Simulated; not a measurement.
# B2Co3Hf, a composed functional +U: a self-consistent calculation at fixed positions

Program: an electronic-structure code (development build), plane waves with its own PAW datasets. The cell matches entry 1511014 of the Crystallography Open Database, at 0.979 times its volume per atom.

## Input

Lengths are in Å, energies in eV and positions fractional. Keys for the starting density, mixing and convergence are left out.

```yaml
crystal:
  lattice:
    - [4.8064393, 0.0, 0.0]
    - [-2.40321965, 4.16249561, 0.0]
    - [0.0, 0.0, 3.01494829]
  atoms:
    - { symbol: B, position: [0.3333, 0.6667, 0.0] }
    - { symbol: B, position: [0.6666, 0.3333, 0.0] }
    - { symbol: Co, position: [0.5, 0.0, 0.5] }
    - { symbol: Co, position: [0.5, 0.5, 0.5] }
    - { symbol: Co, position: [0.0, 0.5, 0.5] }
    - { symbol: Hf, position: [0.0, 0.0, 0.0] }
kpoints:
  mp_grid: { grid: [4, 4, 6], shift: [0.0, 0.0, 0.0] }
magnetization:
  spin_polarized: false
scf:
  occupations: { method: fermi_dirac }
  lower_state_search: "off"
hamiltonian:
  pseudopotentials: { kind: paw }
  xc: { exchange: { rpbe: 0.11, pbe: 0.89 }, correlation: pbe }
  hubbard: { projectors: atomic, sites: [{ species: Co, l: d, u_eff: 4.34 }] }
basis:
  ecutwfc: 420
```

## Result

- Free energy: -31410.0057 eV per cell, -5235.0010 eV per atom (its zero depends on the PAW datasets)
- Energy extrapolated to zero smearing: -31409.9720 eV per cell
- Valence electrons: 83
- k-points at the start of the run: 28
- Spin: not polarised

Electrons near each atom are the smooth valence density's integral over a sphere (radii in Å: B 1.15, Co 1.39, Hf 1.40). The spheres may overlap, only waves up to 11 Å⁻¹ are summed, and the values aren't ionic charges.

| Atom | Electrons |
|---|---|
| B 1 | 3.15 |
| B 2 | 3.15 |
| Co 3 | 17.70 |
| Co 4 | 17.70 |
| Co 5 | 17.70 |
| Hf 6 | 23.98 |

Eigenvalues of the Hubbard occupation matrices (for one spin):

- Co 3 3d: 0.77 0.81 0.86 0.90 0.92
- Co 4 3d: 0.77 0.81 0.86 0.90 0.92
- Co 5 3d: 0.77 0.81 0.86 0.90 0.92

Long-wave Fourier components of the smooth valence density, as its integral over the cell times exp(-iG·r), in electrons:

| h k l | d, Å | Re | Im |
|---|---|---|---|
| 1 0 0 | 4.162 | 4.18 | 0.00 |
| 1 -1 0 | 4.162 | 4.18 | 0.00 |
| 0 1 0 | 4.162 | 4.19 | 0.00 |
| 0 0 1 | 3.015 | -18.0 | 0.00 |
| 1 0 1 | 2.442 | 25.1 | 0.00 |
| 1 0 -1 | 2.442 | 25.1 | 0.00 |
| 1 -1 1 | 2.442 | 25.1 | 0.00 |
| 1 -1 -1 | 2.442 | 25.1 | 0.00 |
| 0 1 1 | 2.442 | 25.1 | 0.00 |
| 0 1 -1 | 2.442 | 25.1 | 0.00 |
| 2 -1 0 | 2.403 | 5.21 | 0.00 |
| 1 1 0 | 2.403 | 5.21 | 0.00 |
| 1 -2 0 | 2.403 | 5.21 | 0.00 |
| 2 0 0 | 2.081 | 41.8 | 0.00 |

This state isn't known to be the ground state.
